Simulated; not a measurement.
# Cs3Cl6Sc, r2SCAN: a self-consistent calculation at fixed positions

Program: an electronic-structure code (development build), plane waves with its own PAW datasets. The cell is a slab in vacuum. It was generated, and needn't be a real material.

## Input

Lengths are in Å, energies in eV and positions fractional. Keys for the starting density, mixing and convergence are left out.

```yaml
crystal:
  lattice:
    - [10.659098, 0.0, 0.0]
    - [-0.00443, 7.666998, 0.0]
    - [0.0, 0.0, 12.061972]
  atoms:
    - { symbol: Cs, position: [0.641106, 0.146853, 0.249772] }
    - { symbol: Cs, position: [0.14085, 0.12248, 0.234851] }
    - { symbol: Cs, position: [0.881891, 0.62559, 0.248733] }
    - { symbol: Cl, position: [0.147332, 0.662944, 0.244406] }
    - { symbol: Cl, position: [0.880108, 0.912531, 0.068418] }
    - { symbol: Cl, position: [0.611523, 0.609233, 0.250058] }
    - { symbol: Cl, position: [0.388158, 0.844038, 0.093783] }
    - { symbol: Cl, position: [0.387173, 0.399994, 0.109873] }
    - { symbol: Cl, position: [0.887912, 0.340767, 0.074243] }
    - { symbol: Sc, position: [0.387824, 0.624638, 0.251008] }
kpoints:
  mp_grid: { grid: [2, 3, 1], shift: [0.5, 0.0, 0.0] }
magnetization:
  spin_polarized: false
scf:
  occupations: { method: fermi_dirac }
  lower_state_search: "off"
hamiltonian:
  pseudopotentials: { kind: paw }
  xc: r2scan
basis:
  ecutwfc: 500
```

## Result

- Free energy: -25716.5228 eV per cell, -2571.6523 eV per atom (its zero depends on the PAW datasets)
- Energy extrapolated to zero smearing: -25716.4828 eV per cell
- Valence electrons: 80
- k-points at the start of the run: 3
- Spin: not polarised

Electrons near each atom are the smooth valence density's integral over a sphere (radii in Å: Cs 1.40, Cl 1.28, Sc 1.40). The spheres may overlap, only waves up to 11 Å⁻¹ are summed, and the values aren't ionic charges.

| Atom | Electrons |
|---|---|
| Cs 1 | 6.66 |
| Cs 2 | 6.66 |
| Cs 3 | 6.76 |
| Cl 4 | 6.24 |
| Cl 5 | 6.17 |
| Cl 6 | 6.27 |
| Cl 7 | 6.17 |
| Cl 8 | 6.20 |
| Cl 9 | 6.18 |
| Sc 10 | 9.44 |

Long-wave Fourier components of the smooth valence density, as the integral over the cell of the density times exp(-iG·r), in electrons:

| h k l | d, Å | Re | Im |
|---|---|---|---|
| 0 0 1 | 12.062 | 25.1 | -62.2 |
| 1 0 0 | 10.659 | -2.66 | -1.61 |
| 1 0 1 | 7.987 | -1.75 | 5.10 |
| 1 0 -1 | 7.987 | 5.06 | -3.89 |
| 0 1 0 | 7.667 | -10.3 | 10.3 |
| 0 1 1 | 6.471 | 11.3 | 10.5 |
| 0 1 -1 | 6.471 | -8.79 | -11.5 |
| 1 -1 0 | 6.226 | 0.78 | 5.83 |
| 1 1 0 | 6.222 | 11.3 | -1.17 |
| 0 0 2 | 6.031 | -29.6 | -23.0 |
| 1 -1 1 | 5.532 | 3.66 | 3.47 |
| 1 -1 -1 | 5.532 | -2.92 | 5.20 |
| 1 1 1 | 5.530 | 3.06 | -9.74 |
| 1 1 -1 | 5.530 | 4.44 | 7.97 |

This state isn't known to be the ground state.
